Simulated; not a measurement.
# Cs2FeF6Na, r2SCAN: a self-consistent calculation at fixed positions

Program: an electronic-structure code (development build), plane waves with its own PAW datasets. The cell is strained, with displaced atoms. It was generated, and needn't be a real material.

## Input

Lengths are in Å, energies in eV and positions fractional. Keys for the starting density, mixing and convergence are left out.

```yaml
crystal:
  lattice:
    - [-0.011565, 4.50284, 4.447681]
    - [4.518425, -0.024288, 4.460404]
    - [4.463642, 4.46078, 0.030495]
  atoms:
    - { symbol: Cs, position: [0.283092, 0.243187, 0.22692] }
    - { symbol: Cs, position: [0.730952, 0.733653, 0.780053] }
    - { symbol: Fe, position: [0.011389, 0.000185, 0.981609] }
    - { symbol: F, position: [0.802755, 0.232756, 0.179609] }
    - { symbol: F, position: [0.214466, 0.773267, 0.228689] }
    - { symbol: F, position: [0.229797, 0.793542, 0.772869] }
    - { symbol: F, position: [0.762081, 0.224451, 0.771498] }
    - { symbol: F, position: [0.248468, 0.191959, 0.797691] }
    - { symbol: F, position: [0.764937, 0.786562, 0.237423] }
    - { symbol: Na, position: [0.496672, 0.533422, 0.473215] }
kpoints:
  mp_grid: { grid: [4, 4, 4], shift: [0.0, 0.0, 0.5] }
magnetization:
  spin_polarized: false
scf:
  occupations: { method: fermi_dirac }
  lower_state_search: "off"
hamiltonian:
  pseudopotentials: { kind: paw }
  xc: r2scan
basis:
  ecutwfc: 500
```

## Result

- Free energy: -22213.8765 eV per cell, -2221.3876 eV per atom (its zero depends on the PAW datasets)
- Energy extrapolated to zero smearing: -22213.7451 eV per cell
- Valence electrons: 85
- k-points at the start of the run: 32
- Spin: not polarised

Electrons near each atom are the smooth valence density's integral over a sphere (radii in Å: Cs 1.40, Fe 1.40, F 0.96, Na 1.40). The spheres may overlap, only waves up to 11 Å⁻¹ are summed, and the values aren't ionic charges.

| Atom | Electrons |
|---|---|
| Cs 1 | 6.69 |
| Cs 2 | 6.70 |
| Fe 3 | 15.95 |
| F 4 | 6.71 |
| F 5 | 6.70 |
| F 6 | 6.73 |
| F 7 | 6.68 |
| F 8 | 6.71 |
| F 9 | 6.70 |
| Na 10 | 8.20 |

Long-wave Fourier components of the smooth valence density, as the integral over the cell of the density times exp(-iG·r), in electrons:

| h k l | d, Å | Re | Im |
|---|---|---|---|
| 0 1 0 | 5.204 | 14.2 | 1.64 |
| 1 0 0 | 5.184 | 9.62 | -1.19 |
| 1 1 1 | 5.167 | 13.4 | 0.60 |
| 0 0 1 | 5.120 | 15.9 | 0.49 |
| 0 1 1 | 4.496 | 24.4 | -0.56 |
| 1 0 1 | 4.494 | 23.0 | 0.46 |
| 1 1 0 | 4.439 | 23.4 | -4.29 |
| 1 -1 0 | 3.202 | 14.5 | -1.76 |
| 1 2 1 | 3.174 | 15.7 | 1.81 |
| 2 1 1 | 3.164 | 14.2 | -2.42 |
| 1 1 2 | 3.155 | 15.1 | -1.48 |
| 0 1 -1 | 3.151 | 14.3 | -7.69 |
| 1 0 -1 | 3.143 | 15.0 | -0.74 |
| 0 2 1 | 2.725 | 3.18 | 2.99 |

This state isn't known to be the ground state. Spin polarisation was switched off, and a magnetic state may lie much lower.
